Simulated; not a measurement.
# Yb2Cl2O4H4, PBE: a self-consistent calculation at fixed positions

Program: an electronic-structure code (development build), plane waves with its own PAW datasets. The cell matches entry 4315698 of the Crystallography Open Database, at 1.047 times its volume per atom.

## Input

Lengths are in Å, energies in eV and positions fractional. Keys for the starting density, mixing and convergence are left out.

```yaml
crystal:
  lattice:
    - [6.268376, 0.0, 0.0]
    - [0.0, 3.580276, 0.0]
    - [-1.763056, 0.0, 6.403797]
  atoms:
    - { symbol: Yb, position: [0.28036, 0.25, 0.10779] }
    - { symbol: Yb, position: [0.71964, 0.75, 0.89221] }
    - { symbol: Cl, position: [0.2279, 0.75, 0.4242] }
    - { symbol: Cl, position: [0.7721, 0.25, 0.5758] }
    - { symbol: O, position: [0.1049, 0.75, 0.9072] }
    - { symbol: O, position: [0.8951, 0.25, 0.0928] }
    - { symbol: H, position: [0.13, 0.75, 0.7655] }
    - { symbol: H, position: [0.87, 0.25, 0.2345] }
    - { symbol: O, position: [0.5411, 0.75, 0.1587] }
    - { symbol: O, position: [0.4589, 0.25, 0.8413] }
    - { symbol: H, position: [0.6459, 0.75, 0.3005] }
    - { symbol: H, position: [0.3541, 0.25, 0.6995] }
kpoints:
  mp_grid: { grid: [3, 5, 3], shift: [0.0, 0.5, 0.0] }
magnetization:
  spin_polarized: false
scf:
  occupations: { method: fermi_dirac }
  lower_state_search: "off"
hamiltonian:
  pseudopotentials: { kind: paw }
  xc: pbe
basis:
  ecutwfc: 420
```

## Result

- Free energy: -32093.8765 eV per cell, -2674.4897 eV per atom (its zero depends on the PAW datasets)
- Energy extrapolated to zero smearing: -32093.5788 eV per cell
- Valence electrons: 90
- k-points at the start of the run: 15
- Spin: not polarised

Electrons near each atom are the smooth valence density's integral over a sphere (radii in Å: Yb 1.40, Cl 1.28, O 0.95, H 0.66). The spheres may overlap, only waves up to 11 Å⁻¹ are summed, and the values aren't ionic charges.

| Atom | Electrons |
|---|---|
| Yb 1 | 21.95 |
| Yb 2 | 21.95 |
| Cl 3 | 6.23 |
| Cl 4 | 6.23 |
| O 5 | 5.85 |
| O 6 | 5.85 |
| H 7 | 0.98 |
| H 8 | 0.98 |
| O 9 | 5.84 |
| O 10 | 5.84 |
| H 11 | 0.98 |
| H 12 | 0.98 |

Long-wave Fourier components of the smooth valence density, as its integral over the cell times exp(-iG·r), in electrons:

| h k l | d, Å | Re | Im |
|---|---|---|---|
| 0 0 1 | 6.404 | 38.1 | 0.00 |
| 1 0 0 | 6.043 | -8.26 | 0.00 |
| 1 0 -1 | 5.127 | 16.4 | 0.00 |
| 1 0 1 | 3.908 | -24.6 | 0.00 |
| 1 0 -2 | 3.203 | 24.7 | 0.00 |
| 0 0 2 | 3.202 | 9.72 | 0.00 |
| 0 1 1 | 3.125 | -14.8 | 0.00 |
| 0 1 -1 | 3.125 | 14.8 | 0.00 |
| 1 1 0 | 3.080 | -22.0 | 0.00 |
| 1 -1 0 | 3.080 | 22.0 | 0.00 |
| 2 0 -1 | 3.065 | -19.3 | 0.00 |
| 2 0 0 | 3.022 | -27.4 | 0.00 |
| 1 1 -1 | 2.935 | -18.9 | 0.00 |
| 1 -1 -1 | 2.935 | 18.9 | 0.00 |

This state isn't known to be the ground state.
